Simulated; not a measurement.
# Si8Er, r2SCAN: a self-consistent calculation at fixed positions

Program: an electronic-structure code (development build), plane waves with its own PAW datasets. The system is an isolated atom, molecule or cluster in a periodic box.

## Input

Lengths are in Å, energies in eV and positions fractional. Keys for the starting density, mixing and convergence are left out.

```yaml
crystal:
  lattice:
    - [13.780364, 0.0, 0.0]
    - [0.0, 12.551951, 0.0]
    - [0.0, 0.0, 13.907081]
  atoms:
    - { symbol: Si, position: [0.648273456, 0.320212943, 0.516658766] }
    - { symbol: Si, position: [0.70833157, 0.488886973, 0.576869295] }
    - { symbol: Si, position: [0.39720228, 0.366246394, 0.652459264] }
    - { symbol: Si, position: [0.4546421, 0.535179485, 0.710989168] }
    - { symbol: Si, position: [0.542425483, 0.465884394, 0.289010832] }
    - { symbol: Si, position: [0.601094378, 0.634143261, 0.345420217] }
    - { symbol: Si, position: [0.29166843, 0.511987927, 0.419517994] }
    - { symbol: Er, position: [0.499413583, 0.500679608, 0.499960945], spin: 3 }
    - { symbol: Si, position: [0.350919621, 0.679787057, 0.481385132] }
kpoints:
  mp_grid: { grid: [1, 1, 1], shift: [0.0, 0.0, 0.0] }
magnetization:
  spin_polarized: true
scf:
  occupations: { method: fermi_dirac }
hamiltonian:
  pseudopotentials: { kind: paw }
  xc: r2scan
basis:
  ecutwfc: 500
```

## Result

- Free energy: -17193.4340 eV per cell, -1910.3816 eV per atom (its zero depends on the PAW datasets)
- Energy extrapolated to zero smearing: -17193.3132 eV per cell
- Valence electrons: 54
- k-points at the start of the run: 1
- Spin: collinear
- Total spin moment of the cell: about 3.5 μB

Electrons near each atom are the smooth valence density's integral over a sphere (radii in Å: Si 1.40, Er 1.40). The spheres may overlap, only waves up to 11 Å⁻¹ are summed, and the values aren't ionic charges. The spin moments are the program's own, from other spheres that don't overlap.

| Atom | Electrons | Spin moment, μB |
|---|---|---|
| Si 1 | 2.83 | 0.13 |
| Si 2 | 2.82 | -0.16 |
| Si 3 | 2.83 | -0.03 |
| Si 4 | 2.85 | 0.25 |
| Si 5 | 2.86 | -0.06 |
| Si 6 | 2.85 | 0.19 |
| Si 7 | 2.83 | 0.12 |
| Er 8 | 19.76 | 2.85 |
| Si 9 | 2.83 | -0.16 |

Long-wave Fourier components of the smooth valence density, as its integral over the cell times exp(-iG·r), in electrons:

| h k l | d, Å | Re | Im |
|---|---|---|---|
| 0 0 1 | 13.907 | -41.6 | -0.16 |
| 1 0 0 | 13.780 | -41.0 | -0.19 |
| 0 1 0 | 12.552 | -43.9 | 0.14 |
| 1 0 1 | 9.789 | 32.9 | 0.20 |
| 1 0 -1 | 9.789 | 30.0 | 0.00 |
| 0 1 1 | 9.318 | 37.7 | 0.03 |
| 0 1 -1 | 9.318 | 30.3 | -0.19 |
| 1 1 0 | 9.280 | 37.2 | 0.04 |
| 1 -1 0 | 9.280 | 31.7 | 0.28 |
| 1 1 1 | 7.719 | -33.1 | -0.10 |
| 1 1 -1 | 7.719 | -27.4 | 0.07 |
| 1 -1 1 | 7.719 | -21.5 | -0.20 |
| 1 -1 -1 | 7.719 | -25.0 | -0.11 |
| 0 0 2 | 6.954 | 21.7 | 0.15 |

This state isn't known to be the ground state.
